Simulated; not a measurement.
# I4Ge4Mg2, revPBE: a self-consistent calculation at fixed positions

Program: an electronic-structure code (development build), plane waves with its own PAW datasets. The cell is a known structure type with other elements put in, at an estimated volume. It was generated, and needn't be a real material.

## Input

Lengths are in Å, energies in eV and positions fractional. Keys for the starting density, mixing and convergence are left out.

```yaml
crystal:
  lattice:
    - [7.979722, 0.0, 0.0]
    - [0.0, 7.979722, 0.0]
    - [0.0, 0.0, 4.699871]
  atoms:
    - { symbol: I, position: [0.17829, 0.67829, 0.5] }
    - { symbol: I, position: [0.32171, 0.17829, 0.5] }
    - { symbol: I, position: [0.82171, 0.32171, 0.5] }
    - { symbol: I, position: [0.67829, 0.82171, 0.5] }
    - { symbol: Ge, position: [0.37965, 0.87966, 0.0] }
    - { symbol: Ge, position: [0.12034, 0.37965, 0.0] }
    - { symbol: Ge, position: [0.62035, 0.12034, 0.0] }
    - { symbol: Ge, position: [0.87966, 0.62035, 0.0] }
    - { symbol: Mg, position: [0.0, 0.0, 0.0] }
    - { symbol: Mg, position: [0.5, 0.5, 0.0] }
kpoints:
  mp_grid: { grid: [3, 3, 4], shift: [0.5, 0.5, 0.5] }
magnetization:
  spin_polarized: false
scf:
  occupations: { method: fermi_dirac }
  lower_state_search: "off"
hamiltonian:
  pseudopotentials: { kind: paw }
  xc: revpbe
basis:
  ecutwfc: 420
```

## Result

- Free energy: -51123.8263 eV per cell, -5112.3826 eV per atom (its zero depends on the PAW datasets)
- Energy extrapolated to zero smearing: -51123.7495 eV per cell
- Valence electrons: 144
- k-points at the start of the run: 6
- Spin: not polarised

Electrons near each atom are the smooth valence density's integral over a sphere (radii in Å: I 1.40, Ge 1.40, Mg 1.40). The spheres may overlap, only waves up to 11 Å⁻¹ are summed, and the values aren't ionic charges.

| Atom | Electrons |
|---|---|
| I 1 | 15.01 |
| I 2 | 15.01 |
| I 3 | 15.01 |
| I 4 | 15.01 |
| Ge 5 | 12.50 |
| Ge 6 | 12.50 |
| Ge 7 | 12.50 |
| Ge 8 | 12.50 |
| Mg 9 | 8.64 |
| Mg 10 | 8.64 |

Long-wave Fourier components of the smooth valence density, as its integral over the cell times exp(-iG·r), in electrons:

| h k l | d, Å | Re | Im |
|---|---|---|---|
| 1 1 0 | 5.643 | -19.6 | 0.00 |
| 1 -1 0 | 5.643 | -19.6 | 0.00 |
| 0 0 1 | 4.700 | 9.70 | 0.00 |
| 0 2 0 | 3.990 | -12.6 | 0.00 |
| 2 0 0 | 3.990 | -12.6 | 0.00 |
| 1 1 1 | 3.611 | 1.66 | 0.00 |
| 1 1 -1 | 3.611 | 1.66 | 0.00 |
| 1 -1 1 | 3.611 | 1.66 | 0.00 |
| 1 -1 -1 | 3.611 | 1.66 | 0.00 |
| 1 2 0 | 3.569 | -3.98 | 0.00 |
| 1 -2 0 | 3.569 | 3.98 | 0.00 |
| 2 1 0 | 3.569 | 3.98 | 0.00 |
| 2 -1 0 | 3.569 | -3.98 | 0.00 |
| 0 2 1 | 3.042 | 41.8 | 0.00 |

This state isn't known to be the ground state.
